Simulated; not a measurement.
# Ir5Ce, RPBE +U: a self-consistent calculation at fixed positions

Program: an electronic-structure code (development build), plane waves with its own PAW datasets. The cell is strained, with displaced atoms. It was generated, and needn't be a real material.

## Input

Lengths are in Å, energies in eV and positions fractional. Keys for the starting density, mixing and convergence are left out.

```yaml
crystal:
  lattice:
    - [5.284577, 0.004235, 0.061353]
    - [-2.638621, 4.661864, -0.065675]
    - [0.050272, -0.033113, 4.493235]
  atoms:
    - { symbol: Ir, position: [0.311181, 0.671482, 0.99574] }
    - { symbol: Ir, position: [0.658114, 0.270186, 0.994843] }
    - { symbol: Ce, position: [0.973439, 0.021462, 0.006661] }
    - { symbol: Ir, position: [0.506114, 0.992435, 0.511741] }
    - { symbol: Ir, position: [0.503411, 0.548199, 0.478058] }
    - { symbol: Ir, position: [0.971223, 0.476755, 0.527846] }
kpoints:
  mp_grid: { grid: [4, 4, 4], shift: [0.0, 0.0, 0.0] }
magnetization:
  spin_polarized: false
scf:
  occupations: { method: gaussian, width: 0.2374 }
hamiltonian:
  pseudopotentials: { kind: paw }
  xc: rpbe
  hubbard:
    projectors: all-electron-ortho-atomic
    sites: [{ species: Ce, l: f, u: 4.45, j: 0.92 }]
basis:
  ecutwfc: 420
```

## Result

- Free energy: -66328.6417 eV per cell, -11054.7736 eV per atom (its zero depends on the PAW datasets)
- Energy extrapolated to zero smearing: -66328.5475 eV per cell
- Valence electrons: 97
- k-points at the start of the run: 36
- Spin: not polarised

Electrons near each atom are the smooth valence density's integral over a sphere (radii in Å: Ir 1.40, Ce 1.40). The spheres may overlap, only waves up to 11 Å⁻¹ are summed, and the values aren't ionic charges.

| Atom | Electrons |
|---|---|
| Ir 1 | 16.06 |
| Ir 2 | 16.16 |
| Ce 3 | 9.34 |
| Ir 4 | 16.28 |
| Ir 5 | 16.08 |
| Ir 6 | 16.11 |

Eigenvalues of the Hubbard occupation matrices (for one spin):

- Ce 3 4f: 0.02 0.03 0.04 0.04 0.07 0.09 0.16

Long-wave Fourier components of the smooth valence density, as its integral over the cell times exp(-iG·r), in electrons:

| h k l | d, Å | Re | Im |
|---|---|---|---|
| 0 1 0 | 4.664 | -13.1 | 0.14 |
| 1 0 0 | 4.601 | -18.3 | 3.30 |
| 1 -1 0 | 4.594 | -25.2 | 8.35 |
| 0 0 1 | 4.492 | -5.27 | 1.92 |
| 0 1 -1 | 3.260 | 7.80 | -3.99 |
| 1 -1 1 | 3.256 | 1.28 | -5.35 |
| 1 0 1 | 3.234 | 5.65 | -0.61 |
| 0 1 1 | 3.212 | 9.09 | -4.03 |
| 1 0 -1 | 3.194 | 6.19 | -4.55 |
| 1 -1 -1 | 3.169 | 0.20 | 3.99 |
| 1 1 0 | 2.682 | 11.3 | -0.82 |
| 1 -2 0 | 2.677 | 10.7 | -7.37 |
| 2 -1 0 | 2.642 | 11.0 | -3.54 |
| 0 2 0 | 2.332 | 11.5 | -6.31 |

This state isn't known to be the ground state.
